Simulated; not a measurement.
# Ag4Lu, a composed functional: a self-consistent calculation at fixed positions

Program: an electronic-structure code (development build), plane waves with its own PAW datasets. The cell is strained, with displaced atoms. It was generated, and needn't be a real material.

## Input

Lengths are in Å, energies in eV and positions fractional. Keys for the starting density, mixing and convergence are left out.

```yaml
crystal:
  lattice:
    - [0.00625, -0.027604, 4.336278]
    - [3.459905, -3.498421, 2.19529]
    - [3.380528, 3.425295, -2.185265]
  atoms:
    - { symbol: Ag, position: [0.382025, 0.825927, 0.582531] }
    - { symbol: Ag, position: [0.183106, 0.399582, 0.76232] }
    - { symbol: Ag, position: [0.585947, 0.242313, 0.391927] }
    - { symbol: Ag, position: [0.8825, 0.625708, 0.234545] }
    - { symbol: Lu, position: [0.000209, 0.005687, 0.003138] }
kpoints:
  mp_grid: { grid: [3, 2, 2], shift: [0, 0, 0] }
magnetization:
  spin_polarized: false
scf:
  occupations: { method: fermi_dirac }
hamiltonian:
  pseudopotentials: { kind: paw }
  xc:
    exchange: pbe
    correlation: pbe
    exx: { coeff: 0.33, omega: 0.105 }
basis:
  ecutwfc: 420
```

## Result

The hybrid ran on the mesh above. Its free energy and density were then corrected to a 5×4×4 mesh, by adding the change that a PBE run showed between the two meshes.

- Free energy: -45112.3989 eV per cell, -9022.4798 eV per atom (its zero depends on the PAW datasets)
- Valence electrons: 101
- k-points at the start of the run: 8
- Spin: not polarised

Electrons near each atom are the smooth valence density's integral over a sphere (radii in Å: Ag 1.40, Lu 1.40). The spheres may overlap, only waves up to 11 Å⁻¹ are summed, and the values aren't ionic charges.

| Atom | Electrons |
|---|---|
| Ag 1 | 18.11 |
| Ag 2 | 18.07 |
| Ag 3 | 18.10 |
| Ag 4 | 18.12 |
| Lu 5 | 22.68 |

Long-wave Fourier components of the smooth valence density, as its integral over the cell times exp(-iG·r), in electrons:

| h k l | d, Å | Re | Im |
|---|---|---|---|
| 0 1 0 | 4.908 | 4.84 | -0.59 |
| 0 0 1 | 4.805 | -2.69 | -2.52 |
| 1 1 -1 | 3.692 | -0.48 | 3.07 |
| 1 1 0 | 3.667 | 2.61 | 5.99 |
| 1 0 -1 | 3.658 | 7.04 | 5.18 |
| 1 0 0 | 3.650 | 12.4 | -5.77 |
| 0 1 -1 | 3.447 | 7.27 | -1.15 |
| 0 1 1 | 3.420 | 13.5 | 0.66 |
| 1 2 -1 | 2.540 | 11.1 | 1.46 |
| 1 2 0 | 2.526 | 53.9 | -15.0 |
| 1 -1 0 | 2.509 | 0.93 | -5.01 |
| 1 1 -2 | 2.508 | 56.7 | -12.4 |
| 1 -1 -1 | 2.507 | 57.8 | 2.90 |
| 1 0 -2 | 2.492 | 5.82 | 3.73 |

This state isn't known to be the ground state.
